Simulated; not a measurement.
# Fe4Na4O8, r2SCAN: a self-consistent calculation at fixed positions

Program: an electronic-structure code (development build), plane waves with its own PAW datasets. The cell matches entry 1009034 of the Crystallography Open Database, at 0.999 times its volume per atom.

## Input

Lengths are in Å, energies in eV and positions fractional. Keys for the starting density, mixing and convergence are left out.

```yaml
crystal:
  lattice:
    - [5.66920507, 0.0, 0.0]
    - [0.0, 7.13248367, 0.0]
    - [0.0, 0.0, 5.37435043]
  atoms:
    - { symbol: Fe, position: [0.075, 0.128, 0.0] }
    - { symbol: Fe, position: [0.925, 0.872, 0.5] }
    - { symbol: Fe, position: [0.425, 0.628, 0.5] }
    - { symbol: Fe, position: [0.575, 0.372, 0.0] }
    - { symbol: Na, position: [0.4, 0.135, 0.5] }
    - { symbol: Na, position: [0.6, 0.865, 0.0] }
    - { symbol: Na, position: [0.1, 0.635, 0.0] }
    - { symbol: Na, position: [0.9, 0.365, 0.5] }
    - { symbol: O, position: [0.05, 0.1, 0.33] }
    - { symbol: O, position: [0.95, 0.9, 0.83] }
    - { symbol: O, position: [0.45, 0.6, 0.83] }
    - { symbol: O, position: [0.55, 0.4, 0.33] }
    - { symbol: O, position: [0.38, 0.125, 0.9] }
    - { symbol: O, position: [0.62, 0.875, 0.4] }
    - { symbol: O, position: [0.12, 0.625, 0.4] }
    - { symbol: O, position: [0.88, 0.375, 0.9] }
kpoints:
  mp_grid: { grid: [3, 3, 4], shift: [0.0, 0.0, 0.5] }
magnetization:
  spin_polarized: false
scf:
  occupations: { method: methfessel_paxton, width: 0.1199 }
  lower_state_search: "off"
hamiltonian:
  pseudopotentials: { kind: paw }
  xc: r2scan
basis:
  ecutwfc: 500
```

## Result

- Free energy: -28442.2124 eV per cell, -1777.6383 eV per atom (its zero depends on the PAW datasets)
- Energy extrapolated to zero smearing: -28442.2138 eV per cell
- Valence electrons: 148
- k-points at the start of the run: 8
- Spin: not polarised

Electrons near each atom are the smooth valence density's integral over a sphere (radii in Å: Fe 1.40, Na 1.40, O 0.95). The spheres may overlap, only waves up to 11 Å⁻¹ are summed, and the values aren't ionic charges.

| Atom | Electrons |
|---|---|
| Fe 1 | 16.27 |
| Fe 2 | 16.27 |
| Fe 3 | 16.27 |
| Fe 4 | 16.27 |
| Na 5 | 8.56 |
| Na 6 | 8.56 |
| Na 7 | 8.56 |
| Na 8 | 8.56 |
| O 9 | 5.68 |
| O 10 | 5.68 |
| O 11 | 5.68 |
| O 12 | 5.68 |
| O 13 | 5.63 |
| O 14 | 5.63 |
| O 15 | 5.63 |
| O 16 | 5.63 |

Long-wave Fourier components of the smooth valence density, as its integral over the cell times exp(-iG·r), in electrons:

| h k l | d, Å | Re | Im |
|---|---|---|---|
| 1 1 0 | 4.438 | 22.1 | 0.00 |
| 1 -1 0 | 4.438 | 22.1 | 0.00 |
| 0 1 1 | 4.292 | -2.19 | -21.5 |
| 0 1 -1 | 4.292 | 2.19 | -21.5 |
| 0 2 0 | 3.566 | 0.83 | 0.00 |
| 1 1 1 | 3.422 | 1.22 | -9.56 |
| 1 1 -1 | 3.422 | -1.22 | -9.56 |
| 1 -1 1 | 3.422 | 1.22 | -9.56 |
| 1 -1 -1 | 3.422 | -1.22 | -9.56 |
| 1 2 0 | 3.019 | -54.1 | 0.00 |
| 1 -2 0 | 3.019 | 54.1 | 0.00 |
| 2 0 0 | 2.835 | 48.9 | 0.00 |
| 0 0 2 | 2.687 | 64.1 | 30.1 |
| 2 1 0 | 2.634 | -0.33 | 0.00 |

This state isn't known to be the ground state.
